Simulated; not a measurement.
# O6Bi2U, PBE: a self-consistent calculation at fixed positions

Program: an electronic-structure code (development build), plane waves with its own PAW datasets. The cell matches entry 2106538 of the Crystallography Open Database, at 1.037 times its volume per atom.

## Input

Lengths are in Å, energies in eV and positions fractional. Keys for the starting density, mixing and convergence are left out.

```yaml
crystal:
  lattice:
    - [4.09446863, 0.0, 0.0]
    - [-2.04723432, 3.54591106, 0.0]
    - [0.0, 0.0, 10.02107279]
  atoms:
    - { symbol: O, position: [0.6667, 0.3333, 0.66] }
    - { symbol: O, position: [0.3333, 0.6667, 0.34] }
    - { symbol: O, position: [0.6667, 0.3333, 0.94] }
    - { symbol: O, position: [0.3333, 0.6667, 0.06] }
    - { symbol: Bi, position: [0.6667, 0.3333, 0.357] }
    - { symbol: Bi, position: [0.3333, 0.6667, 0.643] }
    - { symbol: O, position: [0.0, 0.0, 0.21] }
    - { symbol: O, position: [0.0, 0.0, 0.79] }
    - { symbol: U, position: [0.0, 0.0, 0.0] }
kpoints:
  mp_grid: { grid: [5, 5, 2], shift: [0.0, 0.0, 0.5] }
magnetization:
  spin_polarized: true
scf:
  occupations: { method: fermi_dirac }
hamiltonian:
  pseudopotentials: { kind: paw }
  xc: pbe
basis:
  ecutwfc: 420
```

## Result

- Free energy: -42287.4174 eV per cell, -4698.6019 eV per atom (its zero depends on the PAW datasets)
- Energy extrapolated to zero smearing: -42287.4158 eV per cell
- Valence electrons: 80
- k-points at the start of the run: 15
- Spin: collinear, with every site's spin moment under 0.01 μB

Electrons near each atom are the smooth valence density's integral over a sphere (radii in Å: O 0.95, Bi 1.40, U 1.40). The spheres may overlap, only waves up to 11 Å⁻¹ are summed, and the values aren't ionic charges.

| Atom | Electrons |
|---|---|
| O 1 | 5.51 |
| O 2 | 5.51 |
| O 3 | 5.54 |
| O 4 | 5.54 |
| Bi 5 | 12.50 |
| Bi 6 | 12.50 |
| O 7 | 5.56 |
| O 8 | 5.56 |
| U 9 | 10.88 |

Long-wave Fourier components of the smooth valence density, as the integral over the cell of the density times exp(-iG·r), in electrons:

| h k l | d, Å | Re | Im |
|---|---|---|---|
| 0 0 1 | 10.021 | 3.00 | 0.00 |
| 0 0 2 | 5.011 | -1.93 | 0.00 |
| 1 -1 0 | 3.546 | -2.40 | 0.00 |
| 1 0 0 | 3.546 | -2.37 | 0.00 |
| 0 1 0 | 3.546 | -2.37 | 0.00 |
| 1 -1 1 | 3.343 | 10.7 | 0.00 |
| 1 -1 -1 | 3.343 | 13.9 | 0.00 |
| 1 0 1 | 3.343 | 13.9 | 0.00 |
| 1 0 -1 | 3.343 | 10.7 | 0.00 |
| 0 1 1 | 3.343 | 10.7 | 0.00 |
| 0 1 -1 | 3.343 | 13.9 | 0.00 |
| 0 0 3 | 3.340 | 28.9 | 0.00 |
| 1 -1 2 | 2.894 | 8.68 | 0.00 |
| 1 -1 -2 | 2.894 | -13.5 | 0.00 |

This state isn't known to be the ground state. An open f shell has many self-consistent states, and a run often ends in a higher one.
